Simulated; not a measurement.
# F6AgS, PBE0: a self-consistent calculation at fixed positions

Program: an electronic-structure code (development build), plane waves with its own PAW datasets. The cell is a known structure type with other elements put in, at an estimated volume. It was generated, and needn't be a real material.

## Input

Lengths are in Å, energies in eV and positions fractional. Keys for the starting density, mixing and convergence are left out.

```yaml
crystal:
  lattice:
    - [5.097383, 0.0, 0.0]
    - [-2.477236, 4.509793, 0.0]
    - [0.0674, -2.689497, 4.816126]
  atoms:
    - { symbol: F, position: [0.2508, 0.8537, 0.7367] }
    - { symbol: F, position: [0.7492, 0.1463, 0.2633] }
    - { symbol: F, position: [0.5758, 0.4399, 0.7232] }
    - { symbol: F, position: [0.4242, 0.5601, 0.2768] }
    - { symbol: F, position: [0.8644, 0.1243, 0.7376] }
    - { symbol: F, position: [0.1356, 0.8757, 0.2624] }
    - { symbol: Ag, position: [0.0, 0.0, 0.0] }
    - { symbol: S, position: [0.5, 0.0, 0.5] }
kpoints:
  mp_grid: { grid: [3, 3, 2], shift: [0, 0, 0] }
magnetization:
  spin_polarized: false
scf:
  occupations: { method: cold, width: 0.0871 }
hamiltonian:
  pseudopotentials: { kind: paw }
  xc: pbe0
basis:
  ecutwfc: 420
```

## Result

The hybrid ran on the mesh above. Its free energy and density were then corrected to a 4×5×4 mesh, by adding the change that a PBE run showed between the two meshes.

- Free energy: -13336.3423 eV per cell, -1667.0428 eV per atom (its zero depends on the PAW datasets)
- Valence electrons: 67
- k-points at the start of the run: 10
- Spin: not polarised

Electrons near each atom are the smooth valence density's integral over a sphere (radii in Å: F 0.96, Ag 1.40, S 1.32). The spheres may overlap, only waves up to 11 Å⁻¹ are summed, and the values aren't ionic charges.

| Atom | Electrons |
|---|---|
| F 1 | 6.68 |
| F 2 | 6.68 |
| F 3 | 6.68 |
| F 4 | 6.68 |
| F 5 | 6.69 |
| F 6 | 6.69 |
| Ag 7 | 18.08 |
| S 8 | 5.30 |

Long-wave Fourier components of the smooth valence density, as its integral over the cell times exp(-iG·r), in electrons:

| h k l | d, Å | Re | Im |
|---|---|---|---|
| 0 0 1 | 4.816 | 7.73 | 0.00 |
| 1 0 0 | 4.327 | 8.74 | 0.00 |
| 1 -1 0 | 4.230 | 9.19 | 0.00 |
| 0 1 -1 | 4.218 | 8.89 | 0.00 |
| 0 1 0 | 3.937 | 22.2 | 0.00 |
| 1 -1 1 | 3.742 | 20.8 | 0.00 |
| 1 0 -1 | 3.710 | 20.7 | 0.00 |
| 1 0 1 | 2.882 | 13.0 | 0.00 |
| 1 -1 -1 | 2.811 | 9.74 | 0.00 |
| 0 1 -2 | 2.731 | 10.2 | 0.00 |
| 1 1 -1 | 2.602 | 3.45 | 0.00 |
| 1 -2 1 | 2.569 | -3.75 | 0.00 |
| 2 -1 0 | 2.548 | -3.36 | 0.00 |
| 0 1 1 | 2.508 | 12.6 | 0.00 |

This state isn't known to be the ground state.
